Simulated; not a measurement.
# Au4Yb4Sb4, PBE: a self-consistent calculation at fixed positions

Program: an electronic-structure code (development build), plane waves with its own PAW datasets. The cell is strained, with displaced atoms. It was generated, and needn't be a real material.

## Input

Lengths are in Å, energies in eV and positions fractional. Keys for the starting density, mixing and convergence are left out.

```yaml
crystal:
  lattice:
    - [7.03114, 4.065973, 0.020915]
    - [-2.334416, 4.049871, 0.002662]
    - [0.015211, 0.013905, 7.732555]
  atoms:
    - { symbol: Au, position: [0.163235, 0.518637, 0.043841] }
    - { symbol: Au, position: [0.669699, 0.000843, 0.0408] }
    - { symbol: Au, position: [0.3486, 0.990624, 0.533092] }
    - { symbol: Au, position: [0.840033, 0.476791, 0.542882] }
    - { symbol: Yb, position: [0.001472, 0.992731, 0.250792] }
    - { symbol: Yb, position: [0.478218, 0.510966, 0.254432] }
    - { symbol: Yb, position: [0.995746, 0.00106, 0.745179] }
    - { symbol: Yb, position: [0.511096, 0.494202, 0.749596] }
    - { symbol: Sb, position: [0.169212, 0.482328, 0.452631] }
    - { symbol: Sb, position: [0.680709, 0.019133, 0.49523] }
    - { symbol: Sb, position: [0.339943, 0.022771, 0.962577] }
    - { symbol: Sb, position: [0.820709, 0.489707, 0.978356] }
kpoints:
  mp_grid: { grid: [3, 4, 3], shift: [0.5, 0.0, 0.5] }
magnetization:
  spin_polarized: false
scf:
  occupations: { method: fermi_dirac }
  lower_state_search: "off"
hamiltonian:
  pseudopotentials: { kind: paw }
  xc: pbe
basis:
  ecutwfc: 420
```

## Result

- Free energy: -133724.0916 eV per cell, -11143.6743 eV per atom (its zero depends on the PAW datasets)
- Energy extrapolated to zero smearing: -133723.9569 eV per cell
- Valence electrons: 232
- k-points at the start of the run: 19
- Spin: not polarised

Electrons near each atom are the smooth valence density's integral over a sphere (radii in Å: Au 1.40, Yb 1.40, Sb 1.40). The spheres may overlap, only waves up to 11 Å⁻¹ are summed, and the values aren't ionic charges.

| Atom | Electrons |
|---|---|
| Au 1 | 17.89 |
| Au 2 | 17.94 |
| Au 3 | 17.89 |
| Au 4 | 17.98 |
| Yb 5 | 22.04 |
| Yb 6 | 22.03 |
| Yb 7 | 22.02 |
| Yb 8 | 22.05 |
| Sb 9 | 13.24 |
| Sb 10 | 13.28 |
| Sb 11 | 13.20 |
| Sb 12 | 13.24 |

Long-wave Fourier components of the smooth valence density, as the integral over the cell of the density times exp(-iG·r), in electrons:

| h k l | d, Å | Re | Im |
|---|---|---|---|
| 1 0 0 | 8.122 | -0.49 | 1.05 |
| 0 0 1 | 7.732 | -1.58 | -0.32 |
| 1 0 1 | 5.615 | -8.65 | -2.41 |
| 1 0 -1 | 5.586 | 7.68 | 2.79 |
| 0 1 0 | 4.675 | 0.18 | -3.34 |
| 2 0 0 | 4.061 | 25.4 | 5.62 |
| 1 1 0 | 4.054 | 28.5 | 3.01 |
| 1 -1 0 | 4.049 | 21.2 | 3.15 |
| 0 1 1 | 4.002 | 2.85 | 6.20 |
| 0 1 -1 | 3.998 | -4.91 | -0.31 |
| 0 0 2 | 3.866 | 13.6 | -12.9 |
| 2 0 1 | 3.603 | -15.1 | -12.6 |
| 1 1 1 | 3.596 | 18.0 | 11.7 |
| 1 -1 1 | 3.589 | 22.6 | 5.83 |

This state isn't known to be the ground state.
